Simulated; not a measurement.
# Sr4Zn4As6, a composed functional: a self-consistent calculation at fixed positions

Program: an electronic-structure code (development build), plane waves with its own PAW datasets. The cell is strained, with displaced atoms. It was generated, and needn't be a real material.

## Input

Lengths are in Å, energies in eV and positions fractional. Keys for the starting density, mixing and convergence are left out.

```yaml
crystal:
  lattice:
    - [-0.023919, 4.172166, -0.040898]
    - [8.465242, -2.131432, -0.125971]
    - [-0.915491, 2.184064, -10.011406]
  atoms:
    - { symbol: Sr, position: [0.297778, 0.876844, 0.317625] }
    - { symbol: Sr, position: [0.70039, 0.115513, 0.653488] }
    - { symbol: Sr, position: [0.357544, 0.721681, 0.947099] }
    - { symbol: Sr, position: [0.56127, 0.258627, 0.05587] }
    - { symbol: Zn, position: [0.051379, 0.764518, 0.682836] }
    - { symbol: Zn, position: [0.986813, 0.245369, 0.319202] }
    - { symbol: Zn, position: [0.401084, 0.46154, 0.663077] }
    - { symbol: Zn, position: [0.567179, 0.533542, 0.356494] }
    - { symbol: As, position: [0.088131, 0.025572, 0.866063] }
    - { symbol: As, position: [0.903938, 0.988779, 0.122001] }
    - { symbol: As, position: [0.155657, 0.502773, 0.211016] }
    - { symbol: As, position: [0.792198, 0.479524, 0.809624] }
    - { symbol: As, position: [0.420524, 0.233886, 0.454802] }
    - { symbol: As, position: [0.618496, 0.772227, 0.540318] }
kpoints:
  mp_grid: { grid: [5, 2, 2], shift: [0.5, 0.0, 0.0] }
magnetization:
  spin_polarized: false
scf:
  occupations: { method: methfessel_paxton, width: 0.1006 }
  lower_state_search: "off"
hamiltonian:
  pseudopotentials: { kind: paw }
  xc: { exchange: b88, correlation: none }
basis:
  ecutwfc: 420
```

## Result

- Free energy: -56126.2153 eV per cell, -4009.0154 eV per atom (its zero depends on the PAW datasets)
- Energy extrapolated to zero smearing: -56126.2155 eV per cell
- Valence electrons: 178
- k-points at the start of the run: 12
- Spin: not polarised

Electrons near each atom are the smooth valence density's integral over a sphere (radii in Å: Sr 1.40, Zn 1.40, As 1.40). The spheres may overlap, only waves up to 11 Å⁻¹ are summed, and the values aren't ionic charges.

| Atom | Electrons |
|---|---|
| Sr 1 | 8.07 |
| Sr 2 | 8.08 |
| Sr 3 | 7.99 |
| Sr 4 | 8.05 |
| Zn 5 | 11.19 |
| Zn 6 | 11.32 |
| Zn 7 | 11.14 |
| Zn 8 | 11.20 |
| As 9 | 14.07 |
| As 10 | 14.11 |
| As 11 | 14.20 |
| As 12 | 14.13 |
| As 13 | 14.19 |
| As 14 | 14.17 |

Long-wave Fourier components of the smooth valence density, as its integral over the cell times exp(-iG·r), in electrons:

| h k l | d, Å | Re | Im |
|---|---|---|---|
| 0 0 1 | 10.004 | -13.5 | -0.34 |
| 0 1 0 | 8.432 | -6.62 | -3.13 |
| 0 1 -1 | 6.691 | 26.1 | -1.36 |
| 0 1 1 | 6.228 | -3.19 | 0.01 |
| 0 0 2 | 5.002 | -16.5 | 2.82 |
| 0 1 -2 | 4.446 | 9.81 | 6.42 |
| 0 2 0 | 4.216 | 10.8 | 1.67 |
| 0 1 2 | 4.171 | 32.8 | -5.09 |
| 1 -1 1 | 4.006 | 16.2 | 0.70 |
| 0 2 -1 | 3.990 | 30.1 | -2.89 |
| 1 0 1 | 3.962 | 18.4 | -3.13 |
| 1 0 0 | 3.959 | -0.66 | -1.89 |
| 1 -1 0 | 3.950 | 19.9 | -0.13 |
| 0 2 1 | 3.788 | 32.6 | -0.99 |

This state isn't known to be the ground state.
